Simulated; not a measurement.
# Nb4Ni4Ge4, PBE: a self-consistent calculation at fixed positions

Program: an electronic-structure code (development build), plane waves with its own PAW datasets. The cell is strained, with displaced atoms. It was generated, and needn't be a real material.

## Input

Lengths are in Å, energies in eV and positions fractional. Keys for the starting density, mixing and convergence are left out.

```yaml
crystal:
  lattice:
    - [6.334278, -0.088138, 0.195462]
    - [-0.05263, 3.720831, 0.155572]
    - [0.223527, 0.297937, 7.317661]
  atoms:
    - { symbol: Nb, position: [0.003961, 0.181015, 0.68366] }
    - { symbol: Nb, position: [0.431493, 0.673935, 0.17898] }
    - { symbol: Nb, position: [0.553802, 0.271718, 0.818482] }
    - { symbol: Nb, position: [0.963413, 0.814616, 0.314351] }
    - { symbol: Ni, position: [0.185118, 0.21999, 0.085152] }
    - { symbol: Ni, position: [0.345512, 0.732683, 0.590012] }
    - { symbol: Ni, position: [0.671155, 0.24076, 0.399899] }
    - { symbol: Ni, position: [0.7909, 0.759966, 0.916317] }
    - { symbol: Ge, position: [0.290762, 0.261952, 0.428729] }
    - { symbol: Ge, position: [0.269019, 0.748092, 0.896383] }
    - { symbol: Ge, position: [0.746609, 0.254968, 0.132634] }
    - { symbol: Ge, position: [0.73216, 0.765131, 0.639611] }
kpoints:
  mp_grid: { grid: [3, 5, 3], shift: [0.0, 0.5, 0.5] }
magnetization:
  spin_polarized: false
scf:
  occupations: { method: fermi_dirac }
  lower_state_search: "off"
hamiltonian:
  pseudopotentials: { kind: paw }
  xc: pbe
basis:
  ecutwfc: 420
```

## Result

- Free energy: -58747.9428 eV per cell, -4895.6619 eV per atom (its zero depends on the PAW datasets)
- Energy extrapolated to zero smearing: -58747.8188 eV per cell
- Valence electrons: 180
- k-points at the start of the run: 23
- Spin: not polarised

Electrons near each atom are the smooth valence density's integral over a sphere (radii in Å: Nb 1.40, Ni 1.38, Ge 1.40). The spheres may overlap, only waves up to 11 Å⁻¹ are summed, and the values aren't ionic charges.

| Atom | Electrons |
|---|---|
| Nb 1 | 11.49 |
| Nb 2 | 11.63 |
| Nb 3 | 11.70 |
| Nb 4 | 11.35 |
| Ni 5 | 18.03 |
| Ni 6 | 18.13 |
| Ni 7 | 18.30 |
| Ni 8 | 18.32 |
| Ge 9 | 13.68 |
| Ge 10 | 13.59 |
| Ge 11 | 13.88 |
| Ge 12 | 14.04 |

Long-wave Fourier components of the smooth valence density, as the integral over the cell of the density times exp(-iG·r), in electrons:

| h k l | d, Å | Re | Im |
|---|---|---|---|
| 0 0 1 | 7.288 | 0.87 | 1.61 |
| 1 0 0 | 6.323 | -11.6 | 3.47 |
| 1 0 1 | 4.933 | 6.87 | -1.39 |
| 1 0 -1 | 4.633 | 11.9 | 2.82 |
| 0 1 0 | 3.710 | 4.53 | -0.64 |
| 0 0 2 | 3.644 | 10.2 | -2.29 |
| 0 1 1 | 3.424 | -32.0 | 5.12 |
| 1 0 2 | 3.247 | -17.9 | -16.2 |
| 1 -1 0 | 3.245 | 10.4 | 5.51 |
| 0 1 -1 | 3.200 | 30.1 | 2.20 |
| 2 0 0 | 3.162 | -48.9 | 6.48 |
| 1 1 0 | 3.156 | 13.1 | 1.69 |
| 1 0 -2 | 3.074 | 10.1 | -9.53 |
| 1 1 1 | 3.011 | -3.46 | -12.9 |

This state isn't known to be the ground state. Spin polarisation was switched off, and a magnetic state may lie much lower.
